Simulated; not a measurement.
# P4Mg2Si2, PBE: a self-consistent calculation at fixed positions

Program: an electronic-structure code (development build), plane waves with its own PAW datasets. The cell is strained, with displaced atoms. It was generated, and needn't be a real material.

## Input

Lengths are in Å, energies in eV and positions fractional. Keys for the starting density, mixing and convergence are left out.

```yaml
crystal:
  lattice:
    - [0.039112, 5.902832, -0.040981]
    - [5.802191, 0.039112, 0.014828]
    - [2.907568, 3.007128, -5.124154]
  atoms:
    - { symbol: P, position: [0.363788, 0.396174, 0.757983] }
    - { symbol: P, position: [0.606811, 0.129051, 0.250778] }
    - { symbol: P, position: [0.866874, 0.857777, 0.759063] }
    - { symbol: P, position: [0.149176, 0.632896, 0.246872] }
    - { symbol: Mg, position: [0.509387, 0.515919, 0.989755] }
    - { symbol: Mg, position: [0.248393, 0.745493, 0.505988] }
    - { symbol: Si, position: [0.005694, 0.003035, 0.992907] }
    - { symbol: Si, position: [0.750167, 0.250816, 0.497732] }
kpoints:
  mp_grid: { grid: [4, 4, 4], shift: [0.0, 0.0, 0.0] }
magnetization:
  spin_polarized: false
scf:
  occupations: { method: fermi_dirac }
  lower_state_search: "off"
hamiltonian:
  pseudopotentials: { kind: paw }
  xc: pbe
basis:
  ecutwfc: 420
```

## Result

- Free energy: -8142.5258 eV per cell, -1017.8157 eV per atom (its zero depends on the PAW datasets)
- Energy extrapolated to zero smearing: -8142.5242 eV per cell
- Valence electrons: 48
- k-points at the start of the run: 36
- Spin: not polarised

Electrons near each atom are the smooth valence density's integral over a sphere (radii in Å: P 1.39, Mg 1.40, Si 1.40). The spheres may overlap, only waves up to 11 Å⁻¹ are summed, and the values aren't ionic charges.

| Atom | Electrons |
|---|---|
| P 1 | 4.54 |
| P 2 | 4.50 |
| P 3 | 4.57 |
| P 4 | 4.52 |
| Mg 5 | 9.47 |
| Mg 6 | 9.43 |
| Si 7 | 3.07 |
| Si 8 | 3.01 |

Long-wave Fourier components of the smooth valence density, as its integral over the cell times exp(-iG·r), in electrons:

| h k l | d, Å | Re | Im |
|---|---|---|---|
| 1 0 1 | 5.143 | -6.38 | 6.76 |
| 0 0 1 | 5.111 | 0.42 | 0.92 |
| 1 0 0 | 5.080 | -6.63 | -6.40 |
| 0 1 0 | 5.057 | -6.86 | 7.59 |
| 0 1 1 | 5.034 | -6.83 | -6.29 |
| 1 1 1 | 4.165 | -0.08 | -1.08 |
| 1 -1 0 | 4.110 | -0.01 | 0.76 |
| 1 1 2 | 3.239 | 16.7 | -8.94 |
| 1 -1 1 | 3.224 | 16.8 | 8.81 |
| 1 1 0 | 3.219 | 17.0 | 7.43 |
| 1 -1 -1 | 3.182 | 17.5 | -8.20 |
| 1 0 2 | 2.969 | -6.51 | -6.34 |
| 2 0 1 | 2.951 | 9.05 | -0.64 |
| 0 1 -1 | 2.945 | -5.42 | -4.74 |

This state isn't known to be the ground state.
